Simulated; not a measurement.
# Br4Sc2, a composed functional: a self-consistent calculation at fixed positions

Program: an electronic-structure code (development build), plane waves with its own PAW datasets. The cell is a slab in vacuum. It was generated, and needn't be a real material.

## Input

Lengths are in Å, energies in eV and positions fractional. Keys for the starting density, mixing and convergence are left out.

```yaml
crystal:
  lattice:
    - [6.720783, 0.0, 0.0]
    - [-0.094054, -6.538787, 0.0]
    - [0.0, 0.0, 19.63520775]
  atoms:
    - { symbol: Br, position: [0.324371, 0.289022, 0.56710415] }
    - { symbol: Br, position: [0.676674, 0.690653, 0.53853871] }
    - { symbol: Br, position: [0.160843, 0.706807, 0.43289585] }
    - { symbol: Br, position: [0.789789, 0.206192, 0.44755579] }
    - { symbol: Sc, position: [0.995009, 0.084209, 0.56444429] }
    - { symbol: Sc, position: [0.485801, 0.523932, 0.44972215] }
kpoints:
  mp_grid: { grid: [3, 3, 1], shift: [0.0, 0.0, 0.0] }
magnetization:
  spin_polarized: false
scf:
  occupations: { method: gaussian, width: 0.0749 }
  lower_state_search: "off"
hamiltonian:
  pseudopotentials: { kind: paw }
  xc: { exchange: { pbe: 0.16, slater: 0.84 }, correlation: pbesol }
efield:
  axis: 3
  dipole_correction: true
basis:
  ecutwfc: 420
```

## Result

- Free energy: -14891.4654 eV per cell, -2481.9109 eV per atom (its zero depends on the PAW datasets)
- Energy extrapolated to zero smearing: -14891.4334 eV per cell
- Valence electrons: 50
- k-points at the start of the run: 5
- Spin: not polarised

Electrons near each atom are the smooth valence density's integral over a sphere (radii in Å: Br 1.40, Sc 1.40). The spheres may overlap, only waves up to 11 Å⁻¹ are summed, and the values aren't ionic charges.

| Atom | Electrons |
|---|---|
| Br 1 | 6.03 |
| Br 2 | 6.07 |
| Br 3 | 6.03 |
| Br 4 | 6.01 |
| Sc 5 | 9.29 |
| Sc 6 | 9.48 |

Long-wave Fourier components of the smooth valence density, as its integral over the cell times exp(-iG·r), in electrons:

| h k l | d, Å | Re | Im |
|---|---|---|---|
| 0 0 1 | 19.635 | -45.9 | 0.33 |
| 0 0 2 | 9.818 | 34.8 | -0.39 |
| 1 0 0 | 6.720 | -0.57 | 0.10 |
| 0 0 3 | 6.545 | -20.1 | 0.12 |
| 0 1 0 | 6.539 | -4.74 | -3.51 |
| 1 0 1 | 6.358 | 1.21 | 2.33 |
| 1 0 -1 | 6.358 | 0.64 | -3.45 |
| 0 1 1 | 6.204 | 8.35 | 7.80 |
| 0 1 -1 | 6.204 | 0.86 | -1.80 |
| 1 0 2 | 5.545 | -2.28 | -3.69 |
| 1 0 -2 | 5.545 | -1.36 | 7.10 |
| 0 1 2 | 5.442 | -10.5 | -10.3 |
| 0 1 -2 | 5.442 | 2.06 | 6.99 |
| 0 0 4 | 4.909 | 5.46 | 0.41 |

This state isn't known to be the ground state.
